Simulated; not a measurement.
# Tl6Se6As2, r2SCAN: a self-consistent calculation at fixed positions

Program: an electronic-structure code (development build), plane waves with its own PAW datasets. The cell is a slab in vacuum. It was generated, and needn't be a real material.

## Input

Lengths are in Å, energies in eV and positions fractional. Keys for the starting density, mixing and convergence are left out.

```yaml
crystal:
  lattice:
    - [6.243516, 0.0, 0.0]
    - [-1.73748, -5.967472, 0.0]
    - [0.0, 0.0, 22.24741]
  atoms:
    - { symbol: Tl, position: [0.117016, 0.128661, 0.042939] }
    - { symbol: Tl, position: [0.738536, 0.740202, 0.292653] }
    - { symbol: Tl, position: [0.901796, 0.288888, 0.194758] }
    - { symbol: Tl, position: [0.492044, 0.921647, 0.441115] }
    - { symbol: Tl, position: [0.272671, 0.881168, 0.199109] }
    - { symbol: Tl, position: [0.894093, 0.525362, 0.435227] }
    - { symbol: Se, position: [0.388487, 0.428004, 0.159727] }
    - { symbol: Se, position: [0.964704, 0.017113, 0.395095] }
    - { symbol: Se, position: [0.547692, 0.929915, 0.056462] }
    - { symbol: Se, position: [0.159346, 0.583507, 0.30683] }
    - { symbol: Se, position: [0.96988, 0.584607, 0.055372] }
    - { symbol: Se, position: [0.550742, 0.173719, 0.310131] }
    - { symbol: As, position: [0.611314, 0.61431, 0.092642] }
    - { symbol: As, position: [0.238832, 0.270294, 0.329654] }
kpoints:
  mp_grid: { grid: [3, 3, 1], shift: [0.0, 0.5, 0.0] }
magnetization:
  spin_polarized: false
scf:
  occupations: { method: fermi_dirac }
  lower_state_search: "off"
hamiltonian:
  pseudopotentials: { kind: paw }
  xc: r2scan
basis:
  ecutwfc: 500
```

## Result

- Free energy: -111349.2547 eV per cell, -7953.5182 eV per atom (its zero depends on the PAW datasets)
- Energy extrapolated to zero smearing: -111349.1337 eV per cell
- Valence electrons: 204
- k-points at the start of the run: 5
- Spin: not polarised

Electrons near each atom are the smooth valence density's integral over a sphere (radii in Å: Tl 1.40, Se 1.40, As 1.40). The spheres may overlap, only waves up to 11 Å⁻¹ are summed, and the values aren't ionic charges.

| Atom | Electrons |
|---|---|
| Tl 1 | 11.14 |
| Tl 2 | 11.20 |
| Tl 3 | 11.17 |
| Tl 4 | 11.14 |
| Tl 5 | 11.19 |
| Tl 6 | 11.14 |
| Se 7 | 15.17 |
| Se 8 | 14.99 |
| Se 9 | 15.00 |
| Se 10 | 15.16 |
| Se 11 | 14.87 |
| Se 12 | 15.07 |
| As 13 | 14.33 |
| As 14 | 14.35 |

Long-wave Fourier components of the smooth valence density, as the integral over the cell of the density times exp(-iG·r), in electrons:

| h k l | d, Å | Re | Im |
|---|---|---|---|
| 0 0 1 | 22.247 | 13.4 | -135 |
| 0 0 2 | 11.124 | -5.94 | 2.70 |
| 0 0 3 | 7.416 | 31.8 | -49.8 |
| 1 0 0 | 5.995 | 0.60 | -6.18 |
| 0 1 0 | 5.968 | -4.45 | 2.28 |
| 1 0 1 | 5.788 | -21.5 | 1.76 |
| 1 0 -1 | 5.788 | 0.30 | -4.51 |
| 0 1 1 | 5.764 | -19.1 | 17.0 |
| 0 1 -1 | 5.764 | -7.92 | -0.14 |
| 0 0 4 | 5.562 | -13.1 | -36.7 |
| 1 0 2 | 5.277 | 8.86 | 37.0 |
| 1 0 -2 | 5.277 | 6.88 | -0.09 |
| 0 1 2 | 5.259 | 23.8 | 37.9 |
| 0 1 -2 | 5.259 | 1.81 | -2.45 |

This state isn't known to be the ground state.
